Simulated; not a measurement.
# P9B9, PBE: a self-consistent calculation at fixed positions

Program: an electronic-structure code (development build), plane waves with its own PAW datasets. The cell is a slab in vacuum. It was generated, and needn't be a real material.

## Input

Lengths are in Å, energies in eV and positions fractional. Keys for the starting density, mixing and convergence are left out.

```yaml
crystal:
  lattice:
    - [3.330454, 0.0, 0.0]
    - [1.687905, -2.849624, 0.0]
    - [0.0, 0.0, 39.68353492]
  atoms:
    - { symbol: P, position: [0.371606, 0.513686, 0.23682387] }
    - { symbol: P, position: [0.803872, 0.831238, 0.29959848] }
    - { symbol: P, position: [0.145956, 0.085169, 0.36525155] }
    - { symbol: P, position: [0.516337, 0.48401, 0.44494881] }
    - { symbol: P, position: [0.835829, 0.781407, 0.50671995] }
    - { symbol: P, position: [0.136566, 0.082735, 0.5771435] }
    - { symbol: P, position: [0.387799, 0.478791, 0.64117605] }
    - { symbol: P, position: [0.753642, 0.838497, 0.70329105] }
    - { symbol: P, position: [0.104237, 0.094834, 0.77654965] }
    - { symbol: B, position: [0.183536, 0.050678, 0.22345035] }
    - { symbol: B, position: [0.526299, 0.538021, 0.28258901] }
    - { symbol: B, position: [0.81106, 0.7662, 0.35575739] }
    - { symbol: B, position: [0.164316, 0.103611, 0.41942226] }
    - { symbol: B, position: [0.426637, 0.455331, 0.48554259] }
    - { symbol: B, position: [0.81563, 0.804263, 0.55439413] }
    - { symbol: B, position: [0.16314, 0.137473, 0.62460661] }
    - { symbol: B, position: [0.462799, 0.463198, 0.69360454] }
    - { symbol: B, position: [0.855575, 0.843149, 0.75947294] }
kpoints:
  mp_grid: { grid: [6, 6, 1], shift: [0.5, 0.5, 0.0] }
magnetization:
  spin_polarized: false
scf:
  occupations: { method: fermi_dirac }
hamiltonian:
  pseudopotentials: { kind: paw }
  xc: pbe
basis:
  ecutwfc: 420
```

## Result

- Free energy: -8199.3322 eV per cell, -455.5185 eV per atom (its zero depends on the PAW datasets)
- Energy extrapolated to zero smearing: -8199.2641 eV per cell
- Valence electrons: 72
- k-points at the start of the run: 18
- Spin: not polarised

Electrons near each atom are the smooth valence density's integral over a sphere (radii in Å: P 1.39, B 1.15). The spheres may overlap, only waves up to 11 Å⁻¹ are summed, and the values aren't ionic charges.

| Atom | Electrons |
|---|---|
| P 1 | 5.34 |
| P 2 | 4.94 |
| P 3 | 5.05 |
| P 4 | 5.18 |
| P 5 | 5.00 |
| P 6 | 4.93 |
| P 7 | 5.03 |
| P 8 | 5.03 |
| P 9 | 4.90 |
| B 10 | 3.07 |
| B 11 | 3.22 |
| B 12 | 3.11 |
| B 13 | 2.70 |
| B 14 | 3.42 |
| B 15 | 3.01 |
| B 16 | 3.28 |
| B 17 | 3.20 |
| B 18 | 3.11 |

Long-wave Fourier components of the smooth valence density, as its integral over the cell times exp(-iG·r), in electrons:

| h k l | d, Å | Re | Im |
|---|---|---|---|
| 0 0 1 | 39.684 | -35.5 | -0.10 |
| 0 0 2 | 19.842 | -12.2 | -0.58 |
| 0 0 3 | 13.228 | 6.91 | 1.27 |
| 0 0 4 | 9.921 | 10.1 | -0.08 |
| 0 0 5 | 7.937 | -0.33 | -1.97 |
| 0 0 6 | 6.614 | -5.17 | 1.53 |
| 0 0 7 | 5.669 | -4.74 | 0.17 |
| 0 0 8 | 4.960 | 3.17 | 0.93 |
| 0 0 9 | 4.409 | 4.95 | -3.27 |
| 0 0 10 | 3.968 | -0.39 | 2.36 |
| 0 0 11 | 3.608 | -2.81 | 0.83 |
| 0 0 12 | 3.307 | -4.83 | -2.21 |
| 0 0 13 | 3.053 | 3.17 | 0.64 |
| 1 1 0 | 2.885 | 1.91 | 0.62 |

This state isn't known to be the ground state.
